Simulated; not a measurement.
# Cu3N, PBE0: a self-consistent calculation at fixed positions

Program: an electronic-structure code (development build), plane waves with its own PAW datasets. The cell is strained, with displaced atoms. It was generated, and needn't be a real material.

## Input

Lengths are in Å, energies in eV and positions fractional. Keys for the starting density, mixing and convergence are left out.

```yaml
crystal:
  lattice:
    - [3.783224, -0.009461, 0.025252]
    - [-0.009461, 3.824418, -0.003334]
    - [0.025252, -0.003334, 3.748663]
  atoms:
    - { symbol: Cu, position: [0.468392, 0.021698, 0.046152], spin: 1.0 }
    - { symbol: Cu, position: [0.978406, 0.460233, 0.96571], spin: 1.0 }
    - { symbol: Cu, position: [0.973799, 0.017905, 0.47293], spin: 1.0 }
    - { symbol: "N", position: [0.000181, 0.980702, 0.013876], spin: 0.0 }
kpoints:
  mp_grid: { grid: [3, 3, 3], shift: [0, 0, 0] }
magnetization:
  spin_polarized: true
scf:
  occupations: { method: gaussian, width: 0.1039 }
hamiltonian:
  pseudopotentials: { kind: paw }
  xc: pbe0
basis:
  ecutwfc: 420
```

## Result

The hybrid ran on the mesh above. Its free energy and density were then corrected to a 5×5×5 mesh, by adding the change that a PBE run showed between the two meshes.

- Free energy: -20255.2894 eV per cell, -5063.8223 eV per atom (its zero depends on the PAW datasets)
- Valence electrons: 62
- k-points at the start of the run: 14
- Spin: collinear, with every site's spin moment under 0.01 μB

Electrons near each atom are the smooth valence density's integral over a sphere (radii in Å: Cu 1.40, N 1.02). The spheres may overlap, only waves up to 11 Å⁻¹ are summed, and the values aren't ionic charges.

| Atom | Electrons |
|---|---|
| Cu 1 | 19.18 |
| Cu 2 | 19.04 |
| Cu 3 | 19.29 |
| N 4 | 5.25 |

Long-wave Fourier components of the smooth valence density, as its integral over the cell times exp(-iG·r), in electrons:

| h k l | d, Å | Re | Im |
|---|---|---|---|
| 0 1 0 | 3.824 | 20.1 | -7.47 |
| 1 0 0 | 3.783 | 19.8 | 1.60 |
| 0 0 1 | 3.748 | 18.9 | -4.20 |
| 1 -1 0 | 2.696 | -10.5 | 0.42 |
| 1 1 0 | 2.683 | -9.76 | -4.99 |
| 1 0 1 | 2.681 | -10.8 | 1.19 |
| 0 1 -1 | 2.679 | -10.4 | 6.15 |
| 0 1 1 | 2.675 | -10.5 | -12.6 |
| 1 0 -1 | 2.645 | -9.13 | -7.21 |
| 1 -1 1 | 2.200 | -33.2 | -7.63 |
| 1 1 1 | 2.190 | -31.6 | -6.78 |
| 1 -1 -1 | 2.178 | -31.2 | -4.58 |
| 1 1 -1 | 2.173 | -33.2 | -4.34 |
| 0 2 0 | 1.912 | 32.9 | 0.36 |

This state isn't known to be the ground state.
